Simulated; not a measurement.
# SnTl2Cl5Br, Hartree-Fock: a self-consistent calculation at fixed positions

Program: an electronic-structure code (development build), plane waves with its own PAW datasets. The cell is a crystal's, with a point defect. It was generated, and needn't be a real material.

## Input

Lengths are in Å, energies in eV and positions fractional. Keys for the starting density, mixing and convergence are left out.

```yaml
crystal:
  lattice:
    - [-0.332216, 4.965718, 5.106811]
    - [4.846459, -0.224689, 4.999284]
    - [4.848916, 4.860648, -0.227146]
  atoms:
    - { symbol: Sn, position: [0.992066, 0.015561, 0.996667] }
    - { symbol: Tl, position: [0.250992, 0.239702, 0.245693] }
    - { symbol: Tl, position: [0.75341, 0.747949, 0.754928] }
    - { symbol: Cl, position: [0.756224, 0.237782, 0.234487] }
    - { symbol: Cl, position: [0.241773, 0.753932, 0.24664] }
    - { symbol: Cl, position: [0.235467, 0.770849, 0.756097] }
    - { symbol: Br, position: [0.760353, 0.241991, 0.761341] }
    - { symbol: Cl, position: [0.237201, 0.236962, 0.760219] }
    - { symbol: Cl, position: [0.751266, 0.746414, 0.241737] }
kpoints:
  mp_grid: { grid: [2, 2, 2], shift: [0, 0, 0] }
magnetization:
  spin_polarized: false
scf:
  occupations: { method: cold, width: 0.118 }
hamiltonian:
  pseudopotentials: { kind: paw }
  xc: hf
total_charge: -2
basis:
  ecutwfc: 420
```

## Result

The hybrid ran on the mesh above. Its free energy and density were then corrected to a 3×3×3 mesh, by adding the change that a PBE run showed between the two meshes.

- Free energy: -36647.7960 eV per cell, -4071.9773 eV per atom (its zero depends on the PAW datasets)
- Valence electrons: 84
- k-points at the start of the run: 8
- Spin: not polarised

Electrons near each atom are the smooth valence density's integral over a sphere (radii in Å: Sn 1.40, Tl 1.40, Cl 1.28, Br 1.40). The spheres may overlap, only waves up to 11 Å⁻¹ are summed, and the values aren't ionic charges.

| Atom | Electrons |
|---|---|
| Sn 1 | 12.77 |
| Tl 2 | 11.08 |
| Tl 3 | 11.08 |
| Cl 4 | 6.45 |
| Cl 5 | 6.38 |
| Cl 6 | 6.41 |
| Br 7 | 6.42 |
| Cl 8 | 6.40 |
| Cl 9 | 6.35 |

Long-wave Fourier components of the smooth valence density, as its integral over the cell times exp(-iG·r), in electrons:

| h k l | d, Å | Re | Im |
|---|---|---|---|
| 1 0 0 | 6.060 | 13.9 | 0.27 |
| 0 1 0 | 5.893 | 14.2 | -0.59 |
| 0 0 1 | 5.886 | 14.3 | -0.17 |
| 1 1 1 | 5.547 | 12.3 | -0.60 |
| 1 1 0 | 5.157 | 2.50 | -1.94 |
| 1 0 1 | 5.016 | 3.16 | 2.34 |
| 0 1 1 | 4.997 | 2.51 | -1.19 |
| 1 0 -1 | 3.715 | 16.6 | -0.09 |
| 1 -1 0 | 3.665 | 17.5 | -0.02 |
| 0 1 -1 | 3.645 | 17.4 | -1.71 |
| 2 1 1 | 3.549 | 17.2 | -0.05 |
| 1 2 1 | 3.474 | 15.9 | -1.31 |
| 1 1 2 | 3.428 | 16.9 | 0.70 |
| 1 1 -1 | 3.155 | 7.90 | 0.04 |

This state isn't known to be the ground state.
